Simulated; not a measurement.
# MoAgRb2F6, PBE +U with spin-orbit coupling: a self-consistent calculation at fixed positions

Program: an electronic-structure code (development build), plane waves with its own PAW datasets. The cell is a known structure type with other elements put in, at an estimated volume. It was generated, and needn't be a real material.

## Input

Lengths are in Å, energies in eV and positions fractional. Keys for the starting density, mixing and convergence are left out.

```yaml
crystal:
  lattice:
    - [0.0, 4.35672921, 4.35672921]
    - [4.35672921, 0.0, 4.35672921]
    - [4.35672921, 4.35672921, 0.0]
  atoms:
    - { symbol: Mo, position: [0.0, 0.0, 0.0] }
    - { symbol: Ag, position: [0.5, 0.5, 0.5] }
    - { symbol: Rb, position: [0.25, 0.25, 0.25] }
    - { symbol: Rb, position: [0.75, 0.75, 0.75] }
    - { symbol: F, position: [0.767402435, 0.232597565, 0.232597565] }
    - { symbol: F, position: [0.232597565, 0.767402435, 0.767402435] }
    - { symbol: F, position: [0.232597565, 0.767402435, 0.232597565] }
    - { symbol: F, position: [0.767402435, 0.232597565, 0.767402435] }
    - { symbol: F, position: [0.232597565, 0.232597565, 0.767402435] }
    - { symbol: F, position: [0.767402435, 0.767402435, 0.232597565] }
kpoints:
  mp_grid: { grid: [4, 4, 4], shift: [0.0, 0.0, 0.0] }
magnetization:
  noncollinear: true
  spin_orbit: true
scf:
  occupations: { method: fermi_dirac }
hamiltonian:
  pseudopotentials: { kind: paw_fr }
  xc: pbe
  hubbard:
    projectors: all-electron-ortho-atomic
    sites: [{ species: Mo, l: d, u: 1.92, j: 0.85 }]
basis:
  ecutwfc: 420
```

## Result

- Free energy: -23939.3779 eV per cell, -2393.9378 eV per atom (its zero depends on the PAW datasets)
- Energy extrapolated to zero smearing: -23939.2639 eV per cell
- Valence electrons: 93
- k-points at the start of the run: 8
- Spin: spinor wavefunctions, with every site's spin moment under 0.01 μB

Electrons near each atom are the smooth valence density's integral over a sphere (radii in Å: Mo 1.40, Ag 1.40, Rb 1.40, F 0.96). The spheres may overlap, only waves up to 11 Å⁻¹ are summed, and the values aren't ionic charges.

| Atom | Electrons |
|---|---|
| Mo 1 | 12.99 |
| Ag 2 | 17.93 |
| Rb 3 | 7.45 |
| Rb 4 | 7.45 |
| F 5 | 6.72 |
| F 6 | 6.72 |
| F 7 | 6.72 |
| F 8 | 6.72 |
| F 9 | 6.72 |
| F 10 | 6.72 |

Eigenvalues of the Hubbard occupation matrices (spin and orbital together):

- Mo 1 4d: 0.16 0.16 0.24 0.24 0.24 0.24 0.78 0.78 0.78 0.78

Long-wave Fourier components of the smooth valence density, as its integral over the cell times exp(-iG·r), in electrons:

| h k l | d, Å | Re | Im |
|---|---|---|---|
| 0 0 1 | 5.031 | -1.05 | 0.00 |
| 0 1 0 | 5.031 | -1.05 | 0.00 |
| 1 0 0 | 5.031 | -1.05 | 0.00 |
| 1 1 1 | 5.031 | -1.05 | 0.00 |
| 0 1 1 | 4.357 | 26.6 | 0.00 |
| 1 0 1 | 4.357 | 26.6 | 0.00 |
| 1 1 0 | 4.357 | 26.6 | 0.00 |
| 0 1 -1 | 3.081 | 18.8 | 0.00 |
| 1 0 -1 | 3.081 | 18.8 | 0.00 |
| 1 1 2 | 3.081 | 18.8 | 0.00 |
| 1 2 1 | 3.081 | 18.8 | 0.00 |
| 1 -1 0 | 3.081 | 18.8 | 0.00 |
| 2 1 1 | 3.081 | 18.8 | 0.00 |
| 0 1 2 | 2.627 | -5.88 | 0.00 |

A later search on this cell and these settings reached a state 187 meV per atom lower, so the state above isn't the ground state.
